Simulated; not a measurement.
# Ni5Ce, PBE +U: a self-consistent calculation at fixed positions

Program: an electronic-structure code (development build), plane waves with its own PAW datasets. The cell is a known structure type with other elements put in, at an estimated volume. It was generated, and needn't be a real material.

## Input

Lengths are in Å, energies in eV and positions fractional. Keys for the starting density, mixing and convergence are left out.

```yaml
crystal:
  lattice:
    - [4.9530288, 0.0, 0.0]
    - [-2.4765149, 4.28945213, 0.0]
    - [0.0, 0.0, 4.06775475]
  atoms:
    - { symbol: Ni, position: [0.5, 0.0, 0.5], spin: 2.0 }
    - { symbol: Ni, position: [0.5, 0.5, 0.5], spin: -2.0 }
    - { symbol: Ni, position: [0.0, 0.5, 0.5], spin: 2.0 }
    - { symbol: Ce, position: [0.0, 0.0, 0.0], spin: -1.0 }
    - { symbol: Ni, position: [0.3333, 0.6667, 0.0], spin: 2.0 }
    - { symbol: Ni, position: [0.6666, 0.3333, 0.0], spin: -2.0 }
kpoints:
  mp_grid: { grid: [4, 4, 5], shift: [0.0, 0.0, 0.5] }
magnetization:
  spin_polarized: true
scf:
  occupations: { method: gaussian, width: 0.1759 }
hamiltonian:
  pseudopotentials: { kind: paw }
  xc: pbe
  hubbard:
    projectors: atomic
    sites:
      - { species: Ce, l: f, u_eff: 5.89 }
      - { species: Ni, l: d, u_eff: 4.64 }
basis:
  ecutwfc: 420
```

## Result

- Free energy: -35766.0248 eV per cell, -5961.0041 eV per atom (its zero depends on the PAW datasets)
- Energy extrapolated to zero smearing: -35766.0075 eV per cell
- Valence electrons: 102
- k-points at the start of the run: 42 (the crystal's symmetry wasn't imposed)
- Spin: collinear
- Total spin moment of the cell: about 0.6 μB

Electrons near each atom are the smooth valence density's integral over a sphere (radii in Å: Ni 1.38, Ce 1.40). The spheres may overlap, only waves up to 11 Å⁻¹ are summed, and the values aren't ionic charges. The spin moments are the program's own, from other spheres that don't overlap.

| Atom | Electrons | Spin moment, μB |
|---|---|---|
| Ni 1 | 17.86 | 0.61 |
| Ni 2 | 17.86 | 0.61 |
| Ni 3 | 17.86 | 0.61 |
| Ce 4 | 9.30 | -1.02 |
| Ni 5 | 17.91 | 0.04 |
| Ni 6 | 17.91 | 0.04 |

Long-wave Fourier components of the smooth valence density, as its integral over the cell times exp(-iG·r), in electrons:

| h k l | d, Å | Re | Im |
|---|---|---|---|
| 0 1 0 | 4.290 | -24.0 | 0.00 |
| 1 -1 0 | 4.289 | -24.0 | 0.00 |
| 1 0 0 | 4.289 | -24.0 | 0.00 |
| 0 0 1 | 4.068 | -8.33 | 0.00 |
| 0 1 1 | 2.952 | 4.40 | 0.00 |
| 0 1 -1 | 2.952 | 4.40 | 0.00 |
| 1 -1 1 | 2.952 | 4.40 | 0.00 |
| 1 -1 -1 | 2.952 | 4.39 | 0.00 |
| 1 0 1 | 2.952 | 4.39 | 0.00 |
| 1 0 -1 | 2.952 | 4.40 | 0.00 |
| 1 -2 0 | 2.477 | 15.3 | 0.01 |
| 1 1 0 | 2.477 | 15.3 | 0.01 |
| 2 -1 0 | 2.477 | 15.3 | 0.02 |
| 0 2 0 | 2.145 | 24.1 | 0.00 |

This state isn't known to be the ground state. An open f shell has many self-consistent states, and a run often ends in a higher one.
